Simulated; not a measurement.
# O8W2Mn2, PBE: a self-consistent calculation at fixed positions

Program: an electronic-structure code (development build), plane waves with its own PAW datasets. The cell is a slab in vacuum. It was generated, and needn't be a real material.

## Input

Lengths are in Å, energies in eV and positions fractional. Keys for the starting density, mixing and convergence are left out.

```yaml
crystal:
  lattice:
    - [4.968801, 0.0, 0.0]
    - [0.332451, 5.465355, 0.0]
    - [0.0, 0.0, 13.716526]
  atoms:
    - { symbol: O, position: [0.253494, 0.37257, 0.077323] }
    - { symbol: O, position: [0.755672, 0.369687, 0.337992] }
    - { symbol: O, position: [0.747951, 0.629686, 0.156655] }
    - { symbol: O, position: [0.254152, 0.632672, 0.258279] }
    - { symbol: O, position: [0.222643, 0.105163, 0.275433] }
    - { symbol: O, position: [0.793827, 0.109328, 0.140723] }
    - { symbol: O, position: [0.793773, 0.898155, 0.316357] }
    - { symbol: O, position: [0.21884, 0.893914, 0.092687] }
    - { symbol: W, position: [0.001666, 0.184952, 0.025146] }
    - { symbol: W, position: [0.003493, 0.817515, 0.206473] }
    - { symbol: Mn, position: [0.502415, 0.685247, 0.025325] }
    - { symbol: Mn, position: [0.509116, 0.311032, 0.205984] }
kpoints:
  mp_grid: { grid: [4, 4, 1], shift: [0.5, 0.5, 0.0] }
magnetization:
  spin_polarized: false
scf:
  occupations: { method: fermi_dirac }
  lower_state_search: "off"
hamiltonian:
  pseudopotentials: { kind: paw }
  xc: pbe
basis:
  ecutwfc: 420
```

## Result

- Free energy: -33089.7470 eV per cell, -2757.4789 eV per atom (its zero depends on the PAW datasets)
- Energy extrapolated to zero smearing: -33089.3936 eV per cell
- Valence electrons: 106
- k-points at the start of the run: 8
- Spin: not polarised

Electrons near each atom are the smooth valence density's integral over a sphere (radii in Å: O 0.95, W 1.40, Mn 1.40). The spheres may overlap, only waves up to 11 Å⁻¹ are summed, and the values aren't ionic charges.

| Atom | Electrons |
|---|---|
| O 1 | 5.68 |
| O 2 | 5.16 |
| O 3 | 5.72 |
| O 4 | 5.76 |
| O 5 | 5.39 |
| O 6 | 5.74 |
| O 7 | 5.49 |
| O 8 | 5.74 |
| W 9 | 12.62 |
| W 10 | 13.88 |
| Mn 11 | 14.03 |
| Mn 12 | 14.23 |

Long-wave Fourier components of the smooth valence density, as its integral over the cell times exp(-iG·r), in electrons:

| h k l | d, Å | Re | Im |
|---|---|---|---|
| 0 0 1 | 13.716 | 45.5 | -69.3 |
| 0 0 2 | 6.858 | -12.7 | -30.4 |
| 0 1 0 | 5.465 | 1.18 | -0.17 |
| 0 1 1 | 5.077 | -1.19 | 0.18 |
| 0 1 -1 | 5.077 | 0.24 | 3.44 |
| 1 0 0 | 4.960 | 0.36 | 0.39 |
| 1 0 1 | 4.664 | 0.03 | -7.55 |
| 1 0 -1 | 4.664 | -4.26 | -5.06 |
| 0 0 3 | 4.572 | 6.88 | 1.77 |
| 0 1 2 | 4.274 | -0.69 | 1.44 |
| 0 1 -2 | 4.274 | -3.14 | 1.20 |
| 1 0 2 | 4.019 | -7.01 | -2.30 |
| 1 0 -2 | 4.019 | 3.10 | -5.30 |
| 1 1 0 | 3.789 | 20.4 | -0.89 |

This state isn't known to be the ground state.
